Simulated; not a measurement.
# Rb3S4Cs2, r2SCAN: a self-consistent calculation at fixed positions

Program: an electronic-structure code (development build), plane waves with its own PAW datasets. The cell is a known structure type with other elements put in, at an estimated volume. It was generated, and needn't be a real material.

## Input

Lengths are in Å, energies in eV and positions fractional. Keys for the starting density, mixing and convergence are left out.

```yaml
crystal:
  lattice:
    - [-5.972588, 0.0, 3.514258]
    - [5.972588, 0.0, 3.514258]
    - [0.0, 7.479484, 3.514258]
  atoms:
    - { symbol: Rb, position: [0.0, 0.0, 0.0] }
    - { symbol: S, position: [0.719, 0.049, 0.232] }
    - { symbol: S, position: [0.281, 0.951, 0.768] }
    - { symbol: S, position: [0.951, 0.281, 0.768] }
    - { symbol: S, position: [0.049, 0.719, 0.232] }
    - { symbol: Rb, position: [0.0, 0.5, 0.0] }
    - { symbol: Rb, position: [0.5, 0.0, 0.0] }
    - { symbol: Cs, position: [0.658, 0.658, 0.684] }
    - { symbol: Cs, position: [0.342, 0.342, 0.316] }
kpoints:
  mp_grid: { grid: [3, 3, 3], shift: [0.5, 0.5, 0.5] }
magnetization:
  spin_polarized: false
scf:
  occupations: { method: gaussian, width: 0.0484 }
  lower_state_search: "off"
hamiltonian:
  pseudopotentials: { kind: paw }
  xc: r2scan
basis:
  ecutwfc: 500
```

## Result

- Free energy: -24827.6425 eV per cell, -2758.6269 eV per atom (its zero depends on the PAW datasets)
- Energy extrapolated to zero smearing: -24827.6293 eV per cell
- Valence electrons: 69
- k-points at the start of the run: 8
- Spin: not polarised

Electrons near each atom are the smooth valence density's integral over a sphere (radii in Å: Rb 1.40, S 1.32, Cs 1.40). The spheres may overlap, only waves up to 11 Å⁻¹ are summed, and the values aren't ionic charges.

| Atom | Electrons |
|---|---|
| Rb 1 | 7.77 |
| S 2 | 5.27 |
| S 3 | 5.27 |
| S 4 | 5.27 |
| S 5 | 5.27 |
| Rb 6 | 7.75 |
| Rb 7 | 7.75 |
| Cs 8 | 6.66 |
| Cs 9 | 6.66 |

Long-wave Fourier components of the smooth valence density, as its integral over the cell times exp(-iG·r), in electrons:

| h k l | d, Å | Re | Im |
|---|---|---|---|
| 0 0 1 | 7.479 | 19.4 | 0.00 |
| 1 -1 0 | 5.973 | -4.33 | 0.00 |
| 0 1 0 | 5.615 | 7.86 | 0.00 |
| 0 1 1 | 5.615 | 7.86 | 0.00 |
| 1 0 0 | 5.615 | 7.86 | 0.00 |
| 1 0 1 | 5.615 | 7.86 | 0.00 |
| 1 -1 1 | 4.667 | -11.7 | 0.00 |
| 1 -1 -1 | 4.667 | -11.7 | 0.00 |
| 0 1 2 | 3.850 | 9.77 | 0.00 |
| 0 1 -1 | 3.850 | 9.77 | 0.00 |
| 1 0 -1 | 3.850 | 9.77 | 0.00 |
| 1 0 2 | 3.850 | 9.77 | 0.00 |
| 0 0 2 | 3.740 | -4.66 | 0.00 |
| 1 1 1 | 3.514 | 16.3 | 0.00 |

This state isn't known to be the ground state.
